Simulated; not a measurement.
# CaB3Si, a composed functional: a self-consistent calculation at fixed positions

Program: an electronic-structure code (development build), plane waves with its own PAW datasets. The cell is a known structure type with other elements put in, then strained and with its atoms displaced. It was generated, and needn't be a real material.

## Input

Lengths are in Å, energies in eV and positions fractional. Keys for the starting density, mixing and convergence are left out.

```yaml
crystal:
  lattice:
    - [3.672338, -0.02002, -0.018134]
    - [-0.02002, 3.510021, -0.090143]
    - [-0.018134, -0.090143, 3.426455]
  atoms:
    - { symbol: Ca, position: [0.489687, 0.536736, 0.494725] }
    - { symbol: B, position: [0.49888, 0.992832, 0.005112] }
    - { symbol: B, position: [0.975823, 0.499715, 0.00435] }
    - { symbol: B, position: [0.045009, 0.985874, 0.501173] }
    - { symbol: Si, position: [0.019385, 0.988724, 0.019092] }
kpoints:
  mp_grid: { grid: [3, 3, 3], shift: [0, 0, 0] }
magnetization:
  spin_polarized: false
scf:
  occupations: { method: gaussian, width: 0.1438 }
hamiltonian:
  pseudopotentials: { kind: paw }
  xc:
    exchange: pbe
    correlation: pbe
    exx: [{ coeff: 0.256, omega: 0.693 }, { coeff: 0.043 }]
basis:
  ecutwfc: 420
```

## Result

The hybrid ran on the mesh above. Its free energy and density were then corrected to a 5×5×5 mesh, by adding the change that a PBE run showed between the two meshes.

- Free energy: -2911.3527 eV per cell, -582.2705 eV per atom (its zero depends on the PAW datasets)
- Valence electrons: 23
- k-points at the start of the run: 14
- Spin: not polarised

Electrons near each atom are the smooth valence density's integral over a sphere (radii in Å: Ca 1.40, B 1.15, Si 1.40). The spheres may overlap, only waves up to 11 Å⁻¹ are summed, and the values aren't ionic charges.

| Atom | Electrons |
|---|---|
| Ca 1 | 9.25 |
| B 2 | 3.19 |
| B 3 | 3.28 |
| B 4 | 3.41 |
| Si 5 | 6.24 |

Long-wave Fourier components of the smooth valence density, as its integral over the cell times exp(-iG·r), in electrons:

| h k l | d, Å | Re | Im |
|---|---|---|---|
| 1 0 0 | 3.672 | -3.13 | -0.93 |
| 0 1 0 | 3.506 | -2.89 | 1.87 |
| 0 0 1 | 3.423 | -3.08 | -0.52 |
| 1 -1 0 | 2.551 | 4.27 | 0.76 |
| 1 1 0 | 2.521 | 4.44 | -1.24 |
| 1 0 -1 | 2.517 | 4.46 | 0.56 |
| 0 1 -1 | 2.516 | 4.22 | -1.12 |
| 1 0 1 | 2.491 | 4.34 | 0.68 |
| 0 1 1 | 2.388 | 3.98 | -0.94 |
| 1 -1 1 | 2.076 | -5.18 | -1.10 |
| 1 1 -1 | 2.075 | -5.33 | 0.71 |
| 1 -1 -1 | 2.016 | -4.95 | -0.83 |
| 1 1 1 | 1.988 | -4.96 | 0.45 |
| 2 0 0 | 1.836 | 3.99 | 0.32 |

This state isn't known to be the ground state.
